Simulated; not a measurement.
# O6Rb2Pd4N2, r2SCAN: a self-consistent calculation at fixed positions

Program: an electronic-structure code (development build), plane waves with its own PAW datasets. The cell is a known structure type with other elements put in, at an estimated volume. It was generated, and needn't be a real material.

## Input

Lengths are in Å, energies in eV and positions fractional. Keys for the starting density, mixing and convergence are left out.

```yaml
crystal:
  lattice:
    - [5.93052355, 0.0, 0.0]
    - [0.0, 5.49247975, 0.0]
    - [0.0, 0.0, 5.36580368]
  atoms:
    - { symbol: O, position: [0.25, 0.9589, 0.6551] }
    - { symbol: O, position: [0.25, 0.5411, 0.6551] }
    - { symbol: O, position: [0.75, 0.0411, 0.3449] }
    - { symbol: O, position: [0.75, 0.4589, 0.3449] }
    - { symbol: Rb, position: [0.75, 0.75, 0.887] }
    - { symbol: Rb, position: [0.25, 0.25, 0.113] }
    - { symbol: O, position: [0.25, 0.75, 0.034] }
    - { symbol: O, position: [0.75, 0.25, 0.966] }
    - { symbol: Pd, position: [0.4818, 0.75, 0.3632] }
    - { symbol: Pd, position: [0.0182, 0.75, 0.3632] }
    - { symbol: Pd, position: [0.9818, 0.25, 0.6368] }
    - { symbol: Pd, position: [0.5182, 0.25, 0.6368] }
    - { symbol: "N", position: [0.25, 0.75, 0.787] }
    - { symbol: "N", position: [0.75, 0.25, 0.213] }
kpoints:
  mp_grid: { grid: [3, 4, 4], shift: [0.0, 0.0, 0.0] }
magnetization:
  spin_polarized: false
scf:
  occupations: { method: methfessel_paxton, width: 0.2061 }
  lower_state_search: "off"
hamiltonian:
  pseudopotentials: { kind: paw }
  xc: r2scan
basis:
  ecutwfc: 500
```

## Result

- Free energy: -38661.8252 eV per cell, -2761.5589 eV per atom (its zero depends on the PAW datasets)
- Energy extrapolated to zero smearing: -38661.8261 eV per cell
- Valence electrons: 136
- k-points at the start of the run: 18
- Spin: not polarised

Electrons near each atom are the smooth valence density's integral over a sphere (radii in Å: O 0.95, Rb 1.40, Pd 1.40, N 1.02). The spheres may overlap, only waves up to 11 Å⁻¹ are summed, and the values aren't ionic charges.

| Atom | Electrons |
|---|---|
| O 1 | 5.87 |
| O 2 | 5.87 |
| O 3 | 5.87 |
| O 4 | 5.87 |
| Rb 5 | 7.57 |
| Rb 6 | 7.57 |
| O 7 | 5.91 |
| O 8 | 5.91 |
| Pd 9 | 17.33 |
| Pd 10 | 17.33 |
| Pd 11 | 17.33 |
| Pd 12 | 17.33 |
| N 13 | 6.07 |
| N 14 | 6.07 |

Long-wave Fourier components of the smooth valence density, as its integral over the cell times exp(-iG·r), in electrons:

| h k l | d, Å | Re | Im |
|---|---|---|---|
| 0 0 1 | 5.366 | -30.0 | 0.00 |
| 1 1 0 | 4.030 | 17.8 | 0.00 |
| 1 -1 0 | 4.030 | -17.8 | 0.00 |
| 1 0 1 | 3.979 | 9.48 | 0.00 |
| 1 0 -1 | 3.979 | -9.48 | 0.00 |
| 0 1 1 | 3.838 | 25.5 | 0.00 |
| 0 1 -1 | 3.838 | -25.5 | 0.00 |
| 1 1 1 | 3.222 | -2.72 | 0.00 |
| 1 1 -1 | 3.222 | -2.72 | 0.00 |
| 1 -1 1 | 3.222 | 2.72 | 0.00 |
| 1 -1 -1 | 3.222 | 2.72 | 0.00 |
| 2 0 0 | 2.965 | 5.29 | 0.00 |
| 0 2 0 | 2.746 | -50.4 | 0.00 |
| 0 0 2 | 2.683 | -8.75 | 0.00 |

This state isn't known to be the ground state.
